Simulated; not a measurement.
# K4Ge4, a composed functional: a self-consistent calculation at fixed positions

Program: an electronic-structure code (development build), plane waves with its own PAW datasets. The cell is a known structure type with other elements put in, at an estimated volume. It was generated, and needn't be a real material.

## Input

Lengths are in Å, energies in eV and positions fractional. Keys for the starting density, mixing and convergence are left out.

```yaml
crystal:
  lattice:
    - [6.775339, 0.0, 0.0]
    - [0.0, 4.379862, 0.0]
    - [0.0, 0.0, 7.207758]
  atoms:
    - { symbol: K, position: [0.9995, 0.25, 0.1908] }
    - { symbol: K, position: [0.5005, 0.75, 0.6908] }
    - { symbol: K, position: [0.4995, 0.25, 0.3092] }
    - { symbol: K, position: [0.0005, 0.75, 0.8092] }
    - { symbol: Ge, position: [0.185, 0.25, 0.59] }
    - { symbol: Ge, position: [0.315, 0.75, 0.09] }
    - { symbol: Ge, position: [0.685, 0.25, 0.91] }
    - { symbol: Ge, position: [0.815, 0.75, 0.41] }
kpoints:
  mp_grid: { grid: [3, 4, 3], shift: [0.0, 0.0, 0.5] }
magnetization:
  spin_polarized: false
scf:
  occupations: { method: methfessel_paxton, width: 0.0437 }
  lower_state_search: "off"
hamiltonian:
  pseudopotentials: { kind: paw }
  xc: { exchange: r2scan, correlation: pbesol }
basis:
  ecutwfc: 500
```

## Result

- Free energy: -23408.1281 eV per cell, -2926.0160 eV per atom (its zero depends on the PAW datasets)
- Energy extrapolated to zero smearing: -23408.1274 eV per cell
- Valence electrons: 92
- k-points at the start of the run: 12
- Spin: not polarised

Electrons near each atom are the smooth valence density's integral over a sphere (radii in Å: K 1.40, Ge 1.40). The spheres may overlap, only waves up to 11 Å⁻¹ are summed, and the values aren't ionic charges.

| Atom | Electrons |
|---|---|
| K 1 | 8.00 |
| K 2 | 8.00 |
| K 3 | 8.00 |
| K 4 | 8.00 |
| Ge 5 | 12.65 |
| Ge 6 | 12.65 |
| Ge 7 | 12.65 |
| Ge 8 | 12.65 |

Long-wave Fourier components of the smooth valence density, as its integral over the cell times exp(-iG·r), in electrons:

| h k l | d, Å | Re | Im |
|---|---|---|---|
| 1 0 1 | 4.937 | -6.15 | 0.00 |
| 1 0 -1 | 4.937 | -6.15 | 0.00 |
| 0 1 1 | 3.743 | 1.06 | 0.00 |
| 0 1 -1 | 3.743 | -1.06 | 0.00 |
| 0 0 2 | 3.604 | 1.12 | 0.00 |
| 2 0 0 | 3.388 | -6.01 | 0.00 |
| 1 1 1 | 3.276 | 31.3 | 0.00 |
| 1 1 -1 | 3.276 | 31.3 | 0.00 |
| 1 -1 1 | 3.276 | -31.3 | 0.00 |
| 1 -1 -1 | 3.276 | -31.3 | 0.00 |
| 1 0 2 | 3.182 | -32.9 | 0.00 |
| 1 0 -2 | 3.182 | 32.9 | 0.00 |
| 2 0 1 | 3.066 | 15.3 | 0.00 |
| 2 0 -1 | 3.066 | -15.3 | 0.00 |

This state isn't known to be the ground state.
